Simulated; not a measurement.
# Rh3CeB, PBE: a self-consistent calculation at fixed positions

Program: an electronic-structure code (development build), plane waves with its own PAW datasets. The cell is strained, with displaced atoms. It was generated, and needn't be a real material.

## Input

Lengths are in Å, energies in eV and positions fractional. Keys for the starting density, mixing and convergence are left out.

```yaml
crystal:
  lattice:
    - [4.099608, 0.003033, -0.001062]
    - [0.003033, 4.110332, -0.010979]
    - [-0.001062, -0.010979, 4.092473]
  atoms:
    - { symbol: Rh, position: [0.005687, 0.485354, 0.504003] }
    - { symbol: Rh, position: [0.527838, 0.960419, 0.534848] }
    - { symbol: Rh, position: [0.514476, 0.497617, 0.996434] }
    - { symbol: Ce, position: [0.000517, 0.969043, 0.973543] }
    - { symbol: B, position: [0.503421, 0.489601, 0.520869] }
kpoints:
  mp_grid: { grid: [5, 5, 5], shift: [0.0, 0.0, 0.5] }
magnetization:
  spin_polarized: false
scf:
  occupations: { method: cold, width: 0.2609 }
  lower_state_search: "off"
hamiltonian:
  pseudopotentials: { kind: paw }
  xc: pbe
basis:
  ecutwfc: 420
```

## Result

- Free energy: -25943.0353 eV per cell, -5188.6071 eV per atom (its zero depends on the PAW datasets)
- Energy extrapolated to zero smearing: -25943.0385 eV per cell
- Valence electrons: 66
- k-points at the start of the run: 63
- Spin: not polarised

Electrons near each atom are the smooth valence density's integral over a sphere (radii in Å: Rh 1.40, Ce 1.40, B 1.15). The spheres may overlap, only waves up to 11 Å⁻¹ are summed, and the values aren't ionic charges.

| Atom | Electrons |
|---|---|
| Rh 1 | 16.71 |
| Rh 2 | 16.77 |
| Rh 3 | 16.74 |
| Ce 4 | 9.64 |
| B 5 | 3.74 |

Long-wave Fourier components of the smooth valence density, as its integral over the cell times exp(-iG·r), in electrons:

| h k l | d, Å | Re | Im |
|---|---|---|---|
| 0 1 0 | 4.110 | -8.61 | 3.10 |
| 1 0 0 | 4.100 | -7.87 | 3.04 |
| 0 0 1 | 4.092 | -7.87 | 4.94 |
| 0 1 -1 | 2.908 | -3.83 | -3.05 |
| 1 1 0 | 2.905 | -4.94 | -1.27 |
| 1 -1 0 | 2.901 | -4.01 | 3.60 |
| 1 0 -1 | 2.897 | -4.87 | 1.19 |
| 1 0 1 | 2.896 | -5.71 | -2.15 |
| 0 1 1 | 2.892 | -5.16 | 1.41 |
| 1 1 -1 | 2.373 | 26.7 | 2.22 |
| 1 -1 1 | 2.370 | 25.2 | -6.93 |
| 1 1 1 | 2.364 | 26.7 | -0.36 |
| 1 -1 -1 | 2.363 | 26.5 | -4.66 |
| 0 2 0 | 2.055 | 21.9 | 5.48 |

This state isn't known to be the ground state.
